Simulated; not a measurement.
# KNi2In9, BLYP: a self-consistent calculation at fixed positions

Program: an electronic-structure code (development build), plane waves with its own PAW datasets. The cell is strained, with displaced atoms. It was generated, and needn't be a real material.

## Input

Lengths are in Å, energies in eV and positions fractional. Keys for the starting density, mixing and convergence are left out.

```yaml
crystal:
  lattice:
    - [4.357971, 7.599179, 0.009788]
    - [-4.4008, 7.623907, -0.003149]
    - [0.006237, 0.001848, 4.221659]
  atoms:
    - { symbol: K, position: [0.985509, 0.009325, 0.003255] }
    - { symbol: Ni, position: [0.332498, 0.352495, 0.037262] }
    - { symbol: Ni, position: [0.650925, 0.663709, 0.981425] }
    - { symbol: In, position: [0.222758, 0.22561, 0.461288] }
    - { symbol: In, position: [0.795373, 0.398672, 0.577683] }
    - { symbol: In, position: [0.576874, 0.226895, 0.448644] }
    - { symbol: In, position: [0.801146, 0.794051, 0.447755] }
    - { symbol: In, position: [0.21934, 0.589347, 0.488317] }
    - { symbol: In, position: [0.436066, 0.774008, 0.495571] }
    - { symbol: In, position: [0.998987, 0.470933, 0.084585] }
    - { symbol: In, position: [0.508938, 0.486129, 0.967701] }
    - { symbol: In, position: [0.472818, 0.042727, 0.966131] }
kpoints:
  mp_grid: { grid: [3, 3, 4], shift: [0.5, 0.0, 0.5] }
magnetization:
  spin_polarized: false
scf:
  occupations: { method: fermi_dirac, width: 0.0411 }
  lower_state_search: "off"
hamiltonian:
  pseudopotentials: { kind: paw }
  xc: blyp
basis:
  ecutwfc: 420
```

## Result

- Free energy: -63762.6565 eV per cell, -5313.5547 eV per atom (its zero depends on the PAW datasets)
- Energy extrapolated to zero smearing: -63762.6312 eV per cell
- Valence electrons: 162
- k-points at the start of the run: 18
- Spin: not polarised

Electrons near each atom are the smooth valence density's integral over a sphere (radii in Å: K 1.40, Ni 1.38, In 1.40). The spheres may overlap, only waves up to 11 Å⁻¹ are summed, and the values aren't ionic charges.

| Atom | Electrons |
|---|---|
| K 1 | 7.84 |
| Ni 2 | 18.04 |
| Ni 3 | 17.68 |
| In 4 | 11.68 |
| In 5 | 11.59 |
| In 6 | 11.62 |
| In 7 | 11.44 |
| In 8 | 11.54 |
| In 9 | 11.53 |
| In 10 | 11.67 |
| In 11 | 11.78 |
| In 12 | 11.62 |

Long-wave Fourier components of the smooth valence density, as its integral over the cell times exp(-iG·r), in electrons:

| h k l | d, Å | Re | Im |
|---|---|---|---|
| 1 1 0 | 7.611 | -22.9 | 2.04 |
| 0 1 0 | 7.610 | -34.1 | -6.78 |
| 1 0 0 | 7.573 | -32.1 | -1.32 |
| 1 2 0 | 4.401 | 18.8 | 5.29 |
| 2 1 0 | 4.380 | 21.6 | 4.26 |
| 1 -1 0 | 4.379 | 22.9 | 1.74 |
| 0 0 1 | 4.222 | 8.71 | -7.75 |
| 2 2 0 | 3.806 | -6.56 | 1.10 |
| 0 2 0 | 3.805 | -7.31 | 3.24 |
| 2 0 0 | 3.787 | -0.47 | 4.86 |
| 0 1 -1 | 3.695 | -7.26 | -4.91 |
| 1 1 1 | 3.693 | 2.53 | 6.84 |
| 1 0 1 | 3.692 | -19.0 | -4.75 |
| 1 1 -1 | 3.690 | -20.6 | -12.1 |

This state isn't known to be the ground state.
